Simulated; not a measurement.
# K2As4In2Ba4, r2SCAN: a self-consistent calculation at fixed positions

Program: an electronic-structure code (development build), plane waves with its own PAW datasets. The cell is a known structure type with other elements put in, at an estimated volume. It was generated, and needn't be a real material.

## Input

Lengths are in Å, energies in eV and positions fractional. Keys for the starting density, mixing and convergence are left out.

```yaml
crystal:
  lattice:
    - [0.0, 0.0, 7.011338]
    - [6.998934, 0.0, 0.0]
    - [3.499467, 7.901439, -3.505669]
  atoms:
    - { symbol: K, position: [0.25, 0.0, 0.0] }
    - { symbol: K, position: [0.75, 0.0, 0.0] }
    - { symbol: As, position: [0.60102, 0.61508, 0.20204] }
    - { symbol: As, position: [0.39898, 0.38492, 0.79796] }
    - { symbol: As, position: [0.89898, 0.81712, 0.79796] }
    - { symbol: As, position: [0.10102, 0.18288, 0.20204] }
    - { symbol: In, position: [0.75, 0.5, 0.0] }
    - { symbol: In, position: [0.25, 0.5, 0.0] }
    - { symbol: Ba, position: [0.8239, 0.41513, 0.6478] }
    - { symbol: Ba, position: [0.1761, 0.58487, 0.3522] }
    - { symbol: Ba, position: [0.6761, 0.06293, 0.3522] }
    - { symbol: Ba, position: [0.3239, 0.93707, 0.6478] }
kpoints:
  mp_grid: { grid: [3, 3, 3], shift: [0.0, 0.0, 0.0] }
magnetization:
  spin_polarized: false
scf:
  occupations: { method: cold, width: 0.1562 }
  lower_state_search: "off"
hamiltonian:
  pseudopotentials: { kind: paw }
  xc: r2scan
basis:
  ecutwfc: 500
```

## Result

- Free energy: -57632.5142 eV per cell, -4802.7095 eV per atom (its zero depends on the PAW datasets)
- Energy extrapolated to zero smearing: -57632.4999 eV per cell
- Valence electrons: 144
- k-points at the start of the run: 8
- Spin: not polarised

Electrons near each atom are the smooth valence density's integral over a sphere (radii in Å: K 1.40, As 1.40, In 1.40, Ba 1.40). The spheres may overlap, only waves up to 11 Å⁻¹ are summed, and the values aren't ionic charges.

| Atom | Electrons |
|---|---|
| K 1 | 7.97 |
| K 2 | 7.97 |
| As 3 | 14.04 |
| As 4 | 14.04 |
| As 5 | 14.04 |
| As 6 | 14.04 |
| In 7 | 11.47 |
| In 8 | 11.47 |
| Ba 9 | 7.35 |
| Ba 10 | 7.35 |
| Ba 11 | 7.35 |
| Ba 12 | 7.35 |

Long-wave Fourier components of the smooth valence density, as its integral over the cell times exp(-iG·r), in electrons:

| h k l | d, Å | Re | Im |
|---|---|---|---|
| 0 0 1 | 7.901 | 36.7 | 0.00 |
| 0 1 0 | 6.399 | -15.7 | 0.00 |
| 0 1 1 | 6.399 | -15.7 | 0.00 |
| 0 1 2 | 4.209 | -4.35 | 0.00 |
| 0 1 -1 | 4.209 | -4.35 | 0.00 |
| 1 1 1 | 4.197 | -28.2 | 0.00 |
| 1 1 -1 | 4.197 | 28.2 | 0.00 |
| 1 -1 0 | 4.197 | 28.2 | 0.00 |
| 1 -1 -2 | 4.197 | -28.2 | 0.00 |
| 0 0 2 | 3.951 | -14.1 | 0.00 |
| 2 0 -1 | 3.506 | 33.2 | 0.00 |
| 0 2 1 | 3.499 | -29.1 | 0.00 |
| 2 0 0 | 3.204 | -23.2 | 0.00 |
| 2 0 -2 | 3.204 | -23.2 | 0.00 |

This state isn't known to be the ground state.
